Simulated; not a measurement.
# GaFe2, a composed functional: a self-consistent calculation at fixed positions

Program: an electronic-structure code (development build), plane waves with its own PAW datasets. The cell is a crystal's, with a point defect. It was generated, and needn't be a real material.

## Input

Lengths are in Å, energies in eV and positions fractional. Keys for the starting density, mixing and convergence are left out.

```yaml
crystal:
  lattice:
    - [-0.142543, 2.891984, 2.892308]
    - [2.715072, -0.078158, 2.827923]
    - [2.642965, 2.755493, -0.006051]
  atoms:
    - { symbol: Ga, position: [0.033627, 0.990498, 0.010804] }
    - { symbol: Fe, position: [0.275313, 0.17016, 0.25896] }
    - { symbol: Fe, position: [0.709172, 0.751175, 0.783224] }
kpoints:
  mp_grid: { grid: [5, 6, 6], shift: [0.5, 0.0, 0.5] }
magnetization:
  spin_polarized: false
scf:
  occupations: { method: fermi_dirac }
  lower_state_search: "off"
hamiltonian:
  pseudopotentials: { kind: paw }
  xc: { exchange: { rpbe: 0.23, pbe: 0.77 }, correlation: vwn5 }
basis:
  ecutwfc: 420
```

## Result

- Free energy: -12835.8839 eV per cell, -4278.6280 eV per atom (its zero depends on the PAW datasets)
- Energy extrapolated to zero smearing: -12835.7360 eV per cell
- Valence electrons: 45
- k-points at the start of the run: 90
- Spin: not polarised

Electrons near each atom are the smooth valence density's integral over a sphere (radii in Å: Ga 1.40, Fe 1.40). The spheres may overlap, only waves up to 11 Å⁻¹ are summed, and the values aren't ionic charges.

| Atom | Electrons |
|---|---|
| Ga 1 | 12.72 |
| Fe 2 | 15.79 |
| Fe 3 | 15.67 |

Long-wave Fourier components of the smooth valence density, as its integral over the cell times exp(-iG·r), in electrons:

| h k l | d, Å | Re | Im |
|---|---|---|---|
| 1 0 0 | 3.393 | 4.42 | -2.31 |
| 0 1 0 | 3.293 | 15.5 | 2.06 |
| 0 0 1 | 3.180 | 11.2 | -0.88 |
| 1 1 1 | 3.169 | 6.23 | -2.55 |
| 1 1 0 | 2.862 | -12.5 | -7.88 |
| 1 0 1 | 2.856 | -13.5 | -0.63 |
| 0 1 1 | 2.744 | -11.7 | -2.43 |
| 1 -1 0 | 2.058 | 22.0 | -4.97 |
| 2 1 1 | 2.041 | 23.1 | 0.66 |
| 1 0 -1 | 2.005 | 22.8 | 1.93 |
| 0 1 -1 | 2.003 | 22.3 | 7.05 |
| 1 2 1 | 1.957 | 20.8 | 5.04 |
| 1 1 2 | 1.907 | 22.1 | -1.41 |
| 2 0 1 | 1.768 | 10.4 | -3.10 |

This state isn't known to be the ground state.
